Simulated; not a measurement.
# F6FeHf, r2SCAN: a self-consistent calculation at fixed positions

Program: an electronic-structure code (development build), plane waves with its own PAW datasets. The cell is a known structure type with other elements put in, then strained and with its atoms displaced. It was generated, and needn't be a real material.

## Input

Lengths are in Å, energies in eV and positions fractional. Keys for the starting density, mixing and convergence are left out.

```yaml
crystal:
  lattice:
    - [2.711142, 4.664619, -0.060601]
    - [-2.647051, 4.627615, 0.069514]
    - [-0.135101, -3.092914, 4.718382]
  atoms:
    - { symbol: F, position: [0.355155, 0.181971, 0.274757] }
    - { symbol: F, position: [0.739567, 0.378205, 0.288366] }
    - { symbol: F, position: [0.174365, 0.727256, 0.258047] }
    - { symbol: F, position: [0.651958, 0.81291, 0.733425] }
    - { symbol: F, position: [0.260511, 0.620828, 0.730893] }
    - { symbol: F, position: [0.830567, 0.27062, 0.750633] }
    - { symbol: Fe, position: [0.013834, 0.999561, 0.004352] }
    - { symbol: Hf, position: [0.494883, 0.520481, 0.509352] }
kpoints:
  mp_grid: { grid: [4, 4, 4], shift: [0.5, 0.0, 0.5] }
magnetization:
  spin_polarized: false
scf:
  occupations: { method: fermi_dirac }
  lower_state_search: "off"
hamiltonian:
  pseudopotentials: { kind: paw }
  xc: r2scan
basis:
  ecutwfc: 500
```

## Result

- Free energy: -25083.4265 eV per cell, -3135.4283 eV per atom (its zero depends on the PAW datasets)
- Energy extrapolated to zero smearing: -25083.4262 eV per cell
- Valence electrons: 84
- k-points at the start of the run: 32
- Spin: not polarised

Electrons near each atom are the smooth valence density's integral over a sphere (radii in Å: F 0.96, Fe 1.40, Hf 1.40). The spheres may overlap, only waves up to 11 Å⁻¹ are summed, and the values aren't ionic charges.

| Atom | Electrons |
|---|---|
| F 1 | 6.80 |
| F 2 | 6.80 |
| F 3 | 6.88 |
| F 4 | 6.88 |
| F 5 | 6.79 |
| F 6 | 6.82 |
| Fe 7 | 15.11 |
| Hf 8 | 25.63 |

Long-wave Fourier components of the smooth valence density, as its integral over the cell times exp(-iG·r), in electrons:

| h k l | d, Å | Re | Im |
|---|---|---|---|
| 0 0 1 | 4.717 | -12.1 | 1.05 |
| 0 1 0 | 4.440 | -13.4 | 2.68 |
| 1 1 -1 | 4.411 | -9.76 | 0.25 |
| 1 0 0 | 4.379 | -10.1 | -1.73 |
| 1 0 -1 | 3.971 | 42.1 | 0.45 |
| 1 1 0 | 3.888 | 39.3 | -2.97 |
| 0 1 -1 | 3.789 | 40.3 | -0.32 |
| 0 1 1 | 2.867 | 22.1 | -3.21 |
| 1 1 -2 | 2.811 | 20.0 | -1.11 |
| 1 0 1 | 2.765 | 20.6 | -1.54 |
| 2 1 -1 | 2.697 | 14.3 | -2.18 |
| 1 -1 0 | 2.677 | 15.3 | 1.66 |
| 1 2 -1 | 2.665 | 11.4 | -3.64 |
| 1 0 -2 | 2.465 | -2.24 | -2.20 |

This state isn't known to be the ground state.
